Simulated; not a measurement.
# S4Er2, r2SCANh: a self-consistent calculation at fixed positions

Program: an electronic-structure code (development build), plane waves with its own PAW datasets. The cell is a known structure type with other elements put in, at an estimated volume. It was generated, and needn't be a real material.

## Input

Lengths are in Å, energies in eV and positions fractional. Keys for the starting density, mixing and convergence are left out.

```yaml
crystal:
  lattice:
    - [3.847616, 0.0, 0.0]
    - [0.0, 3.847616, 0.0]
    - [0.0, 0.0, 7.758325]
  atoms:
    - { symbol: S, position: [0.0, 0.0, 0.0] }
    - { symbol: S, position: [0.5, 0.5, 0.0] }
    - { symbol: S, position: [0.5, 0.0, 0.66] }
    - { symbol: S, position: [0.0, 0.5, 0.34] }
    - { symbol: Er, position: [0.5, 0.0, 0.24], spin: 3.0 }
    - { symbol: Er, position: [0.0, 0.5, 0.76], spin: 3.0 }
kpoints:
  mp_grid: { grid: [3, 3, 1], shift: [0, 0, 0] }
magnetization:
  spin_polarized: true
scf:
  occupations: { method: fermi_dirac, width: 0.1406 }
hamiltonian:
  pseudopotentials: { kind: paw }
  xc: r2scanh
basis:
  ecutwfc: 500
```

## Result

The hybrid ran on the mesh above. Its free energy and density were then corrected to a 5×5×3 mesh, by adding the change that an r2SCAN run showed between the two meshes.

- Free energy: -27828.9703 eV per cell, -4638.1617 eV per atom (its zero depends on the PAW datasets)
- Valence electrons: 68
- Spin: collinear
- Total spin moment of the cell: about 5.7 μB

Electrons near each atom are the smooth valence density's integral over a sphere (radii in Å: S 1.32, Er 1.40). The spheres may overlap, only waves up to 11 Å⁻¹ are summed, and the values aren't ionic charges. The spin moments are the program's own, from other spheres that don't overlap.

| Atom | Electrons | Spin moment, μB |
|---|---|---|
| S 1 | 5.43 | -0.15 |
| S 2 | 5.43 | -0.15 |
| S 3 | 5.39 | -0.01 |
| S 4 | 5.39 | -0.01 |
| Er 5 | 19.86 | 2.98 |
| Er 6 | 19.86 | 2.98 |

Long-wave Fourier components of the smooth valence density, as its integral over the cell times exp(-iG·r), in electrons:

| h k l | d, Å | Re | Im |
|---|---|---|---|
| 0 0 1 | 7.758 | 7.34 | 0.00 |
| 0 0 2 | 3.879 | -28.7 | 0.00 |
| 0 1 1 | 3.447 | 0.00 | -25.5 |
| 0 1 -1 | 3.447 | 0.00 | 25.5 |
| 1 0 1 | 3.447 | 0.00 | 25.5 |
| 1 0 -1 | 3.447 | 0.00 | -25.5 |
| 0 1 2 | 2.732 | 0.00 | -7.53 |
| 0 1 -2 | 2.732 | 0.00 | 7.53 |
| 1 0 2 | 2.732 | 0.00 | 7.53 |
| 1 0 -2 | 2.732 | 0.00 | -7.53 |
| 1 1 0 | 2.721 | -26.8 | 0.00 |
| 1 -1 0 | 2.721 | -26.8 | 0.00 |
| 0 0 3 | 2.586 | 2.54 | 0.00 |
| 1 1 1 | 2.567 | 4.24 | 0.00 |

This state isn't known to be the ground state. A hybrid can settle in a wrong state on a partly filled d or f shell, so these values are doubtful.
